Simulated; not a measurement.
# Fe2Ti2O6, PBEsol: a self-consistent calculation at fixed positions

Program: an electronic-structure code (development build), plane waves with its own PAW datasets. The cell matches entry 9000912 of the Crystallography Open Database, at 0.997 times its volume per atom.

## Input

Lengths are in Å, energies in eV and positions fractional. Keys for the starting density, mixing and convergence are left out.

```yaml
crystal:
  lattice:
    - [2.54123936, 1.46718049, 4.68959687]
    - [-2.54123936, 1.46718049, 4.68959687]
    - [0.0, -2.93437096, 4.68959687]
  atoms:
    - { symbol: Fe, position: [0.3554, 0.3554, 0.3554] }
    - { symbol: Fe, position: [0.6446, 0.6446, 0.6446] }
    - { symbol: Ti, position: [0.14638, 0.14638, 0.14638] }
    - { symbol: Ti, position: [0.85362, 0.85362, 0.85362] }
    - { symbol: O, position: [0.56221, 0.95123, 0.22162] }
    - { symbol: O, position: [0.22162, 0.56221, 0.95123] }
    - { symbol: O, position: [0.95123, 0.22162, 0.56221] }
    - { symbol: O, position: [0.43779, 0.04877, 0.77838] }
    - { symbol: O, position: [0.77838, 0.43779, 0.04877] }
    - { symbol: O, position: [0.04877, 0.77838, 0.43779] }
kpoints:
  mp_grid: { grid: [4, 4, 4], shift: [0.5, 0.5, 0.5] }
magnetization:
  spin_polarized: true
scf:
  occupations: { method: methfessel_paxton, width: 0.2779 }
hamiltonian:
  pseudopotentials: { kind: paw }
  xc: pbesol
total_charge: 1
basis:
  ecutwfc: 420
```

## Result

- Free energy: -17229.2036 eV per cell, -1722.9204 eV per atom (its zero depends on the PAW datasets)
- Energy extrapolated to zero smearing: -17229.1917 eV per cell
- Valence electrons: 91
- k-points at the start of the run: 32 (the crystal's symmetry wasn't imposed)
- Spin: collinear
- Total spin moment of the cell: about -9.0 μB

Electrons near each atom are the smooth valence density's integral over a sphere (radii in Å: Fe 1.40, Ti 1.40, O 0.95). The spheres may overlap, only waves up to 11 Å⁻¹ are summed, and the values aren't ionic charges. The spin moments are the program's own, from other spheres that don't overlap.

| Atom | Electrons | Spin moment, μB |
|---|---|---|
| Fe 1 | 15.25 | -3.65 |
| Fe 2 | 15.25 | -3.65 |
| Ti 3 | 11.98 | -0.06 |
| Ti 4 | 11.98 | -0.06 |
| O 5 | 5.69 | -0.13 |
| O 6 | 5.69 | -0.13 |
| O 7 | 5.69 | -0.13 |
| O 8 | 5.69 | -0.13 |
| O 9 | 5.69 | -0.13 |
| O 10 | 5.69 | -0.13 |

Long-wave Fourier components of the smooth valence density, as its integral over the cell times exp(-iG·r), in electrons:

| h k l | d, Å | Re | Im |
|---|---|---|---|
| 1 1 1 | 4.690 | 4.31 | 0.00 |
| 0 1 0 | 4.201 | -3.09 | 0.00 |
| 1 0 0 | 4.201 | -3.09 | 0.00 |
| 0 0 1 | 4.201 | -3.09 | 0.00 |
| 0 1 1 | 3.731 | -13.6 | 0.00 |
| 1 0 1 | 3.731 | -13.6 | 0.00 |
| 1 1 0 | 3.731 | -13.6 | 0.00 |
| 1 1 2 | 2.748 | -27.8 | 0.00 |
| 1 2 1 | 2.748 | -27.8 | 0.00 |
| 2 1 1 | 2.748 | -27.8 | 0.00 |
| 1 -1 0 | 2.541 | 21.4 | 0.00 |
| 0 1 -1 | 2.541 | 21.4 | 0.00 |
| 1 0 -1 | 2.541 | 21.4 | 0.00 |
| 1 2 2 | 2.371 | 0.83 | 0.00 |

This state isn't known to be the ground state.
